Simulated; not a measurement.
# Co2Sb2S2, a composed functional: a self-consistent calculation at fixed positions

Program: an electronic-structure code (development build), plane waves with its own PAW datasets. The cell is a slab in vacuum. It was generated, and needn't be a real material.

## Input

Lengths are in Å, energies in eV and positions fractional. Keys for the starting density, mixing and convergence are left out.

```yaml
crystal:
  lattice:
    - [3.587926, 0.0, 0.0]
    - [0.259786, -4.944001, 0.0]
    - [0.0, 0.0, 22.11935848]
  atoms:
    - { symbol: Co, position: [0.01945, 0.690001, 0.38427878] }
    - { symbol: Co, position: [0.507628, 0.270714, 0.51050632] }
    - { symbol: Sb, position: [0.015394, 0.941934, 0.49190421] }
    - { symbol: Sb, position: [0.59349, 0.011649, 0.61572122] }
    - { symbol: S, position: [0.994583, 0.575726, 0.54448716] }
    - { symbol: S, position: [0.53587, 0.473977, 0.43378691] }
kpoints:
  mp_grid: { grid: [5, 4, 1], shift: [0.0, 0.5, 0.0] }
magnetization:
  spin_polarized: false
scf:
  occupations: { method: gaussian, width: 0.0108 }
  lower_state_search: "off"
hamiltonian:
  pseudopotentials: { kind: paw }
  xc: { exchange: slater, correlation: pbe }
efield:
  axis: 3
  dipole_correction: true
basis:
  ecutwfc: 420
```

## Result

- Free energy: -24324.4827 eV per cell, -4054.0804 eV per atom (its zero depends on the PAW datasets)
- Energy extrapolated to zero smearing: -24324.4818 eV per cell
- Valence electrons: 76
- k-points at the start of the run: 10
- Spin: not polarised

Electrons near each atom are the smooth valence density's integral over a sphere (radii in Å: Co 1.39, Sb 1.40, S 1.32). The spheres may overlap, only waves up to 11 Å⁻¹ are summed, and the values aren't ionic charges.

| Atom | Electrons |
|---|---|
| Co 1 | 16.27 |
| Co 2 | 17.32 |
| Sb 3 | 13.44 |
| Sb 4 | 12.89 |
| S 5 | 5.43 |
| S 6 | 5.48 |

Long-wave Fourier components of the smooth valence density, as its integral over the cell times exp(-iG·r), in electrons:

| h k l | d, Å | Re | Im |
|---|---|---|---|
| 0 0 1 | 22.119 | -66.5 | -1.76 |
| 0 0 2 | 11.060 | 42.9 | 2.72 |
| 0 0 3 | 7.373 | -17.3 | -2.13 |
| 0 0 4 | 5.530 | 1.55 | -0.26 |
| 0 1 0 | 4.944 | 7.33 | 3.61 |
| 0 1 1 | 4.825 | 3.83 | 11.1 |
| 0 1 -1 | 4.825 | -16.2 | -11.8 |
| 0 1 2 | 4.513 | -11.4 | -24.2 |
| 0 1 -2 | 4.513 | 18.8 | 8.71 |
| 0 0 5 | 4.424 | -0.50 | 3.75 |
| 0 1 3 | 4.106 | 11.4 | 28.6 |
| 0 1 -3 | 4.106 | -14.7 | 3.82 |
| 0 0 6 | 3.687 | 10.9 | -6.85 |
| 0 1 4 | 3.686 | -3.94 | -22.3 |

This state isn't known to be the ground state.
